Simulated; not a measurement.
# O2C2N4H8, PBEsol: a self-consistent calculation at fixed positions

Program: an electronic-structure code (development build), plane waves with its own PAW datasets. The cell is a slab in vacuum. It was generated, and needn't be a real material.

## Input

Lengths are in Å, energies in eV and positions fractional. Keys for the starting density, mixing and convergence are left out.

```yaml
crystal:
  lattice:
    - [4.83522, 0.0, 0.0]
    - [0.211527, -5.620324, 0.0]
    - [0.0, 0.0, 22.0435799]
  atoms:
    - { symbol: O, position: [0.395446, 0.011983, 0.56198487] }
    - { symbol: O, position: [0.585553, 0.504499, 0.44013221] }
    - { symbol: C, position: [0.650815, 0.016258, 0.56306628] }
    - { symbol: C, position: [0.316076, 0.505478, 0.43974886] }
    - { symbol: "N", position: [0.802483, 0.87778, 0.59787896] }
    - { symbol: "N", position: [0.174659, 0.366416, 0.40453075] }
    - { symbol: "N", position: [0.797813, 0.165371, 0.52696553] }
    - { symbol: "N", position: [0.168552, 0.657686, 0.4727655] }
    - { symbol: H, position: [0.732784, 0.731209, 0.38009444] }
    - { symbol: H, position: [0.249529, 0.258663, 0.61990556] }
    - { symbol: H, position: [0.698185, 0.268834, 0.49523381] }
    - { symbol: H, position: [0.272194, 0.781727, 0.5025513] }
    - { symbol: H, position: [0.04413, 0.921708, 0.59249792] }
    - { symbol: H, position: [0.906421, 0.406651, 0.41515637] }
    - { symbol: H, position: [0.068793, 0.122272, 0.53781043] }
    - { symbol: H, position: [0.921384, 0.607921, 0.46328045] }
kpoints:
  mp_grid: { grid: [4, 3, 1], shift: [0.0, 0.0, 0.0] }
magnetization:
  spin_polarized: false
scf:
  occupations: { method: fermi_dirac }
hamiltonian:
  pseudopotentials: { kind: paw }
  xc: pbesol
basis:
  ecutwfc: 420
```

## Result

- Free energy: -3243.0041 eV per cell, -202.6878 eV per atom (its zero depends on the PAW datasets)
- Energy extrapolated to zero smearing: -3242.8670 eV per cell
- Valence electrons: 48
- k-points at the start of the run: 7
- Spin: not polarised

Electrons near each atom are the smooth valence density's integral over a sphere (radii in Å: O 0.95, C 1.06, N 1.02, H 0.66). The spheres may overlap, only waves up to 11 Å⁻¹ are summed, and the values aren't ionic charges.

| Atom | Electrons |
|---|---|
| O 1 | 5.93 |
| O 2 | 5.83 |
| C 3 | 5.78 |
| C 4 | 5.63 |
| N 5 | 5.16 |
| N 6 | 5.06 |
| N 7 | 5.31 |
| N 8 | 5.39 |
| H 9 | 0.38 |
| H 10 | 0.38 |
| H 11 | 0.94 |
| H 12 | 0.80 |
| H 13 | 0.69 |
| H 14 | 0.59 |
| H 15 | 0.54 |
| H 16 | 0.61 |

Long-wave Fourier components of the smooth valence density, as its integral over the cell times exp(-iG·r), in electrons:

| h k l | d, Å | Re | Im |
|---|---|---|---|
| 0 0 1 | 22.044 | -43.3 | 0.22 |
| 0 0 2 | 11.022 | 30.8 | -0.27 |
| 0 0 3 | 7.348 | -15.0 | 0.07 |
| 0 1 0 | 5.620 | -0.07 | -0.96 |
| 0 0 4 | 5.511 | 0.57 | 0.32 |
| 0 1 1 | 5.446 | -1.23 | 12.7 |
| 0 1 -1 | 5.446 | 1.57 | -10.9 |
| 0 1 2 | 5.007 | 1.42 | -21.4 |
| 0 1 -2 | 5.007 | -2.24 | 19.9 |
| 1 0 0 | 4.832 | -2.67 | 0.02 |
| 1 0 1 | 4.720 | -1.57 | -0.43 |
| 1 0 -1 | 4.720 | 6.93 | 0.49 |
| 0 1 3 | 4.464 | -0.08 | 24.9 |
| 0 1 -3 | 4.464 | 1.43 | -24.1 |

This state isn't known to be the ground state.
